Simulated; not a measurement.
# P4Re7Al, r2SCAN with spin-orbit coupling: a self-consistent calculation at fixed positions

Program: an electronic-structure code (development build), plane waves with its own PAW datasets. The cell is a crystal's, with a point defect. It was generated, and needn't be a real material.

## Input

Lengths are in Å, energies in eV and positions fractional. Keys for the starting density, mixing and convergence are left out.

```yaml
crystal:
  lattice:
    - [10.367158, 0.018131, -0.007281]
    - [0.010004, 5.661087, 0.103169]
    - [-0.002131, 0.054732, 3.045225]
  atoms:
    - { symbol: P, position: [0.111911, 0.391102, 0.253589] }
    - { symbol: P, position: [0.890532, 0.609559, 0.743136] }
    - { symbol: P, position: [0.615087, 0.110712, 0.758458] }
    - { symbol: P, position: [0.394665, 0.902515, 0.233622] }
    - { symbol: Re, position: [0.062367, 0.833569, 0.27455] }
    - { symbol: Re, position: [0.931959, 0.171826, 0.733398] }
    - { symbol: Re, position: [0.568084, 0.663603, 0.737498] }
    - { symbol: Re, position: [0.433635, 0.331637, 0.257116] }
    - { symbol: Al, position: [0.711099, 0.346356, 0.260578] }
    - { symbol: Re, position: [0.289602, 0.650402, 0.749397] }
    - { symbol: Re, position: [0.213665, 0.136158, 0.732739] }
    - { symbol: Re, position: [0.777305, 0.851403, 0.248915] }
kpoints:
  mp_grid: { grid: [2, 3, 6], shift: [0.5, 0.5, 0.0] }
magnetization:
  noncollinear: true
  spin_orbit: true
scf:
  occupations: { method: fermi_dirac }
hamiltonian:
  pseudopotentials: { kind: paw_fr }
  xc: r2scan
total_charge: -1
basis:
  ecutwfc: 500
```

## Result

- Free energy: -79552.1745 eV per cell, -6629.3479 eV per atom (its zero depends on the PAW datasets)
- Energy extrapolated to zero smearing: -79552.0519 eV per cell
- Valence electrons: 129
- k-points at the start of the run: 18
- Spin: spinor wavefunctions, with every site's spin moment under 0.01 μB

Electrons near each atom are the smooth valence density's integral over a sphere (radii in Å: P 1.39, Re 1.40, Al 1.40). The spheres may overlap, only waves up to 11 Å⁻¹ are summed, and the values aren't ionic charges.

| Atom | Electrons |
|---|---|
| P 1 | 5.13 |
| P 2 | 5.12 |
| P 3 | 5.02 |
| P 4 | 5.17 |
| Re 5 | 13.72 |
| Re 6 | 13.69 |
| Re 7 | 13.72 |
| Re 8 | 13.74 |
| Al 9 | 2.68 |
| Re 10 | 13.91 |
| Re 11 | 13.94 |
| Re 12 | 13.93 |

Long-wave Fourier components of the smooth valence density, as its integral over the cell times exp(-iG·r), in electrons:

| h k l | d, Å | Re | Im |
|---|---|---|---|
| 1 0 0 | 10.367 | 1.62 | -10.3 |
| 0 1 0 | 5.658 | 6.93 | 8.54 |
| 2 0 0 | 5.184 | 0.72 | 3.99 |
| 1 1 0 | 4.974 | 10.5 | 2.97 |
| 1 -1 0 | 4.959 | 25.9 | 7.24 |
| 2 1 0 | 3.829 | 3.26 | -10.1 |
| 2 -1 0 | 3.815 | -15.1 | 3.85 |
| 3 0 0 | 3.456 | -2.98 | 5.69 |
| 0 0 1 | 3.044 | -4.03 | 7.81 |
| 3 1 0 | 2.954 | 3.70 | 1.69 |
| 3 -1 0 | 2.945 | -6.74 | -9.44 |
| 1 0 -1 | 2.922 | -8.28 | 2.19 |
| 1 0 1 | 2.919 | 5.32 | -0.51 |
| 0 2 0 | 2.829 | -20.4 | -7.28 |

This state isn't known to be the ground state.
